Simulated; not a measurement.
# Pd4B2, a composed functional: a self-consistent calculation at fixed positions

Program: an electronic-structure code (development build), plane waves with its own PAW datasets. The cell matches entry 1511294 of the Crystallography Open Database, at 1.003 times its volume per atom.

## Input

Lengths are in Å, energies in eV and positions fractional. Keys for the starting density, mixing and convergence are left out.

```yaml
crystal:
  lattice:
    - [4.6965789, 0.0, 0.0]
    - [0.0, 5.13232228, 0.0]
    - [0.0, 0.0, 3.11276733]
  atoms:
    - { symbol: Pd, position: [0.25, 0.34489, 0.0] }
    - { symbol: Pd, position: [0.75, 0.65511, 0.0] }
    - { symbol: Pd, position: [0.75, 0.15511, 0.5] }
    - { symbol: Pd, position: [0.25, 0.84489, 0.5] }
    - { symbol: B, position: [0.0, 0.0, 0.0] }
    - { symbol: B, position: [0.5, 0.5, 0.5] }
kpoints:
  mp_grid: { grid: [4, 4, 6], shift: [0.5, 0.5, 0.0] }
magnetization:
  spin_polarized: false
scf:
  occupations: { method: fermi_dirac, width: 0.0155 }
  lower_state_search: "off"
hamiltonian:
  pseudopotentials: { kind: paw }
  xc: { exchange: pbe, correlation: pbe }
basis:
  ecutwfc: 420
```

## Result

- Free energy: -28204.8259 eV per cell, -4700.8043 eV per atom (its zero depends on the PAW datasets)
- Energy extrapolated to zero smearing: -28204.8256 eV per cell
- Valence electrons: 78
- k-points at the start of the run: 16
- Spin: not polarised

Electrons near each atom are the smooth valence density's integral over a sphere (radii in Å: Pd 1.40, B 1.15). The spheres may overlap, only waves up to 11 Å⁻¹ are summed, and the values aren't ionic charges.

| Atom | Electrons |
|---|---|
| Pd 1 | 17.56 |
| Pd 2 | 17.56 |
| Pd 3 | 17.56 |
| Pd 4 | 17.56 |
| B 5 | 3.25 |
| B 6 | 3.25 |

Long-wave Fourier components of the smooth valence density, as its integral over the cell times exp(-iG·r), in electrons:

| h k l | d, Å | Re | Im |
|---|---|---|---|
| 1 1 0 | 3.465 | 3.25 | 0.00 |
| 1 -1 0 | 3.465 | 3.25 | 0.00 |
| 0 1 1 | 2.662 | -21.3 | 0.00 |
| 0 1 -1 | 2.662 | -21.3 | 0.00 |
| 1 0 1 | 2.595 | 1.99 | 0.00 |
| 1 0 -1 | 2.595 | 1.99 | 0.00 |
| 0 2 0 | 2.566 | -12.8 | 0.00 |
| 2 0 0 | 2.348 | -35.0 | 0.00 |
| 1 1 1 | 2.316 | -29.8 | 0.00 |
| 1 1 -1 | 2.316 | -29.8 | 0.00 |
| 1 -1 1 | 2.316 | 29.8 | 0.00 |
| 1 -1 -1 | 2.316 | 29.8 | 0.00 |
| 1 2 0 | 2.252 | 32.3 | 0.00 |
| 1 -2 0 | 2.252 | -32.3 | 0.00 |

This state isn't known to be the ground state.
